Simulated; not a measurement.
# Bi2Ag2Eu2, PBE: a self-consistent calculation at fixed positions

Program: an electronic-structure code (development build), plane waves with its own PAW datasets. The cell is strained, with displaced atoms. It was generated, and needn't be a real material.

## Input

Lengths are in Å, energies in eV and positions fractional. Keys for the starting density, mixing and convergence are left out.

```yaml
crystal:
  lattice:
    - [4.779558, -0.068473, -0.106121]
    - [-2.449079, 4.239901, 0.093499]
    - [-0.1771, 0.077926, 8.063817]
  atoms:
    - { symbol: Bi, position: [0.325075, 0.656176, 0.271511] }
    - { symbol: Bi, position: [0.677831, 0.343662, 0.71762] }
    - { symbol: Ag, position: [0.268521, 0.648016, 0.737214] }
    - { symbol: Ag, position: [0.640815, 0.302542, 0.275935] }
    - { symbol: Eu, position: [0.0037, 0.021525, 0.011912] }
    - { symbol: Eu, position: [0.053687, 0.984797, 0.503137] }
kpoints:
  mp_grid: { grid: [5, 4, 3], shift: [0.5, 0.5, 0.5] }
magnetization:
  spin_polarized: false
scf:
  occupations: { method: fermi_dirac }
  lower_state_search: "off"
hamiltonian:
  pseudopotentials: { kind: paw }
  xc: pbe
basis:
  ecutwfc: 420
```

## Result

- Free energy: -57495.8868 eV per cell, -9582.6478 eV per atom (its zero depends on the PAW datasets)
- Energy extrapolated to zero smearing: -57494.9773 eV per cell
- Valence electrons: 102
- k-points at the start of the run: 30
- Spin: not polarised

Electrons near each atom are the smooth valence density's integral over a sphere (radii in Å: Bi 1.40, Ag 1.40, Eu 1.40). The spheres may overlap, only waves up to 11 Å⁻¹ are summed, and the values aren't ionic charges.

| Atom | Electrons |
|---|---|
| Bi 1 | 13.02 |
| Bi 2 | 13.10 |
| Ag 3 | 18.25 |
| Ag 4 | 18.16 |
| Eu 5 | 14.69 |
| Eu 6 | 14.82 |

Long-wave Fourier components of the smooth valence density, as its integral over the cell times exp(-iG·r), in electrons:

| h k l | d, Å | Re | Im |
|---|---|---|---|
| 0 0 1 | 8.057 | -8.97 | -0.83 |
| 0 1 0 | 4.204 | -1.51 | -2.69 |
| 1 -1 0 | 4.202 | -6.36 | -6.21 |
| 1 0 0 | 4.103 | 2.83 | -7.57 |
| 0 0 2 | 4.028 | -24.5 | -1.21 |
| 1 -1 -1 | 3.801 | 9.77 | 11.7 |
| 0 1 1 | 3.755 | -6.05 | -5.36 |
| 1 0 -1 | 3.700 | -4.57 | -4.64 |
| 0 1 -1 | 3.699 | 12.3 | 3.73 |
| 1 -1 1 | 3.655 | -0.65 | 4.06 |
| 1 0 1 | 3.615 | 11.8 | 9.04 |
| 1 -1 -2 | 2.980 | 40.4 | 0.17 |
| 0 1 2 | 2.936 | 38.8 | -0.63 |
| 1 0 -2 | 2.917 | 34.0 | 3.60 |

This state isn't known to be the ground state.
